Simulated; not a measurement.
# Sb2Te4Sn, r2SCAN: a self-consistent calculation at fixed positions

Program: an electronic-structure code (development build), plane waves with its own PAW datasets. The cell is a slab in vacuum. It was generated, and needn't be a real material.

## Input

Lengths are in Å, energies in eV and positions fractional. Keys for the starting density, mixing and convergence are left out.

```yaml
crystal:
  lattice:
    - [4.295982, 0.0, 0.0]
    - [-1.96176, -3.845391, 0.0]
    - [0.0, 0.0, 20.991991]
  atoms:
    - { symbol: Sb, position: [0.610732, 0.456393, 0.051338] }
    - { symbol: Sb, position: [0.638206, 0.532327, 0.32043] }
    - { symbol: Te, position: [0.960666, 0.136717, 0.145763] }
    - { symbol: Te, position: [0.291678, 0.799721, 0.227137] }
    - { symbol: Sn, position: [0.338293, 0.941111, 0.512732] }
    - { symbol: Te, position: [0.990586, 0.231908, 0.412739] }
    - { symbol: Te, position: [0.719341, 0.626717, 0.612618] }
kpoints:
  mp_grid: { grid: [5, 5, 1], shift: [0.0, 0.0, 0.0] }
magnetization:
  spin_polarized: false
scf:
  occupations: { method: gaussian, width: 0.0468 }
  lower_state_search: "off"
hamiltonian:
  pseudopotentials: { kind: paw }
  xc: r2scan
basis:
  ecutwfc: 500
```

## Result

- Free energy: -47014.8965 eV per cell, -6716.4138 eV per atom (its zero depends on the PAW datasets)
- Energy extrapolated to zero smearing: -47014.8949 eV per cell
- Valence electrons: 108
- k-points at the start of the run: 13
- Spin: not polarised

Electrons near each atom are the smooth valence density's integral over a sphere (radii in Å: Sb 1.40, Te 1.40, Sn 1.40). The spheres may overlap, only waves up to 11 Å⁻¹ are summed, and the values aren't ionic charges.

| Atom | Electrons |
|---|---|
| Sb 1 | 12.84 |
| Sb 2 | 12.86 |
| Te 3 | 13.94 |
| Te 4 | 14.09 |
| Sn 5 | 11.97 |
| Te 6 | 14.02 |
| Te 7 | 13.93 |

Long-wave Fourier components of the smooth valence density, as its integral over the cell times exp(-iG·r), in electrons:

| h k l | d, Å | Re | Im |
|---|---|---|---|
| 0 0 1 | 20.992 | -19.7 | -43.0 |
| 0 0 2 | 10.496 | 6.20 | -20.2 |
| 0 0 3 | 6.997 | -2.06 | 0.61 |
| 0 0 4 | 5.248 | -8.83 | -7.07 |
| 0 0 5 | 4.198 | 9.39 | -6.89 |
| 0 1 0 | 3.845 | -7.19 | 1.88 |
| 1 0 0 | 3.827 | -2.93 | 10.1 |
| 0 1 1 | 3.783 | -10.7 | -9.02 |
| 0 1 -1 | 3.783 | 2.06 | -5.48 |
| 1 0 1 | 3.765 | -6.70 | -2.33 |
| 1 0 -1 | 3.765 | 3.91 | 6.92 |
| 1 -1 0 | 3.672 | 9.94 | -6.31 |
| 1 -1 1 | 3.617 | 12.2 | 4.29 |
| 1 -1 -1 | 3.617 | -5.25 | -1.40 |

This state isn't known to be the ground state.
